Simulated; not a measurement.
# Nd2O3, PBE: a self-consistent calculation at fixed positions

Program: an electronic-structure code (development build), plane waves with its own PAW datasets. The cell is strained, with displaced atoms. It was generated, and needn't be a real material.

## Input

Lengths are in Å, energies in eV and positions fractional. Keys for the starting density, mixing and convergence are left out.

```yaml
crystal:
  lattice:
    - [3.845755, -0.000888, -0.00738]
    - [-1.923646, 3.331017, -0.006312]
    - [-0.01155, -0.018075, 6.018648]
  atoms:
    - { symbol: Nd, position: [0.346453, 0.668607, 0.246617], spin: 3.0 }
    - { symbol: Nd, position: [0.648802, 0.328969, 0.743574], spin: 3.0 }
    - { symbol: O, position: [0.247588, 0.273418, 0.97781] }
    - { symbol: O, position: [0.779729, 0.029629, 0.999517] }
    - { symbol: O, position: [0.004197, 0.741362, 0.985109] }
kpoints:
  mp_grid: { grid: [5, 5, 3], shift: [0.5, 0.5, 0.0] }
magnetization:
  spin_polarized: true
scf:
  occupations: { method: fermi_dirac }
hamiltonian:
  pseudopotentials: { kind: paw }
  xc: pbe
basis:
  ecutwfc: 420
```

## Result

- Free energy: -16359.0539 eV per cell, -3271.8108 eV per atom (its zero depends on the PAW datasets)
- Energy extrapolated to zero smearing: -16358.9044 eV per cell
- Valence electrons: 46
- k-points at the start of the run: 38
- Spin: collinear
- Total spin moment of the cell: about 7.0 μB

Electrons near each atom are the smooth valence density's integral over a sphere (radii in Å: Nd 1.40, O 0.95). The spheres may overlap, only waves up to 11 Å⁻¹ are summed, and the values aren't ionic charges. The spin moments are the program's own, from other spheres that don't overlap.

| Atom | Electrons | Spin moment, μB |
|---|---|---|
| Nd 1 | 11.94 | 2.94 |
| Nd 2 | 12.10 | 2.80 |
| O 3 | 5.84 | -0.11 |
| O 4 | 5.79 | -0.12 |
| O 5 | 5.78 | -0.17 |

Long-wave Fourier components of the smooth valence density, as the integral over the cell of the density times exp(-iG·r), in electrons:

| h k l | d, Å | Re | Im |
|---|---|---|---|
| 0 0 1 | 6.019 | 16.4 | 1.32 |
| 1 -1 0 | 3.331 | -2.37 | 0.64 |
| 0 1 0 | 3.330 | -3.72 | -0.82 |
| 1 0 0 | 3.330 | -3.21 | -0.33 |
| 0 0 2 | 3.009 | -0.11 | 1.28 |
| 0 1 -1 | 2.921 | -8.15 | -0.28 |
| 1 0 -1 | 2.921 | 14.9 | -0.73 |
| 1 -1 -1 | 2.915 | -8.09 | 0.36 |
| 1 -1 1 | 2.914 | 15.7 | 1.65 |
| 0 1 1 | 2.907 | 14.7 | -0.34 |
| 1 0 1 | 2.906 | -4.63 | -0.22 |
| 1 0 -2 | 2.240 | 7.62 | -0.86 |
| 0 1 -2 | 2.240 | 6.50 | -0.53 |
| 1 -1 -2 | 2.233 | 6.15 | -0.56 |

This state isn't known to be the ground state. An open f shell has many self-consistent states, and a run often ends in a higher one.
